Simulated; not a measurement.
# Li8Ag4Al4, a composed functional: a self-consistent calculation at fixed positions

Program: an electronic-structure code (development build), plane waves with its own PAW datasets. The cell is a slab in vacuum. It was generated, and needn't be a real material.

## Input

Lengths are in Å, energies in eV and positions fractional. Keys for the starting density, mixing and convergence are left out.

```yaml
crystal:
  lattice:
    - [4.292844, 0.0, 0.0]
    - [2.165182, 3.825146, 0.0]
    - [0.0, 0.0, 22.880876]
  atoms:
    - { symbol: Li, position: [0.462435, 0.486112, 0.099631] }
    - { symbol: Li, position: [0.754188, 0.845145, 0.256203] }
    - { symbol: Li, position: [0.084893, 0.194358, 0.415147] }
    - { symbol: Li, position: [0.410008, 0.551488, 0.573517] }
    - { symbol: Ag, position: [0.787542, 0.787322, 0.017597] }
    - { symbol: Ag, position: [0.113331, 0.135548, 0.179618] }
    - { symbol: Ag, position: [0.426512, 0.511658, 0.33658] }
    - { symbol: Ag, position: [0.733982, 0.865257, 0.494702] }
    - { symbol: Al, position: [0.126256, 0.131348, 0.061966] }
    - { symbol: Al, position: [0.422798, 0.497349, 0.220442] }
    - { symbol: Al, position: [0.755271, 0.877996, 0.374601] }
    - { symbol: Al, position: [0.062531, 0.200229, 0.537098] }
    - { symbol: Li, position: [0.752984, 0.822274, 0.136948] }
    - { symbol: Li, position: [0.088684, 0.175909, 0.298259] }
    - { symbol: Li, position: [0.387458, 0.535909, 0.456927] }
    - { symbol: Li, position: [0.735895, 0.886678, 0.616626] }
kpoints:
  mp_grid: { grid: [5, 5, 1], shift: [0.0, 0.0, 0.0] }
magnetization:
  spin_polarized: false
scf:
  occupations: { method: fermi_dirac, width: 0.0349 }
  lower_state_search: "off"
hamiltonian:
  pseudopotentials: { kind: paw }
  xc: { exchange: rpw86, correlation: vwn5 }
basis:
  ecutwfc: 420
```

## Result

- Free energy: -34679.4632 eV per cell, -2167.4664 eV per atom (its zero depends on the PAW datasets)
- Energy extrapolated to zero smearing: -34679.4540 eV per cell
- Valence electrons: 112
- k-points at the start of the run: 13
- Spin: not polarised

Electrons near each atom are the smooth valence density's integral over a sphere (radii in Å: Li 1.40, Ag 1.40, Al 1.40). The spheres may overlap, only waves up to 11 Å⁻¹ are summed, and the values aren't ionic charges.

| Atom | Electrons |
|---|---|
| Li 1 | 2.80 |
| Li 2 | 2.86 |
| Li 3 | 2.83 |
| Li 4 | 2.77 |
| Ag 5 | 18.03 |
| Ag 6 | 18.26 |
| Ag 7 | 18.28 |
| Ag 8 | 18.24 |
| Al 9 | 2.04 |
| Al 10 | 2.15 |
| Al 11 | 2.14 |
| Al 12 | 2.07 |
| Li 13 | 2.85 |
| Li 14 | 2.89 |
| Li 15 | 2.86 |
| Li 16 | 2.48 |

Long-wave Fourier components of the smooth valence density, as the integral over the cell of the density times exp(-iG·r), in electrons:

| h k l | d, Å | Re | Im |
|---|---|---|---|
| 0 0 1 | 22.881 | -10.4 | -50.0 |
| 0 0 2 | 11.440 | 19.1 | -6.91 |
| 0 0 3 | 7.627 | -2.32 | -4.03 |
| 0 0 4 | 5.720 | 15.4 | -6.71 |
| 0 0 5 | 4.576 | 4.36 | 10.2 |
| 0 1 0 | 3.825 | 8.13 | 16.1 |
| 0 0 6 | 3.813 | 44.8 | -9.86 |
| 0 1 1 | 3.773 | -1.89 | 1.04 |
| 0 1 -1 | 3.773 | 12.8 | -3.16 |
| 1 1 0 | 3.752 | -10.7 | 6.67 |
| 1 0 0 | 3.736 | -1.10 | 13.0 |
| 1 1 1 | 3.702 | -16.8 | -18.5 |
| 1 1 -1 | 3.702 | -0.86 | -1.87 |
| 1 0 1 | 3.687 | 3.81 | 0.45 |

This state isn't known to be the ground state.
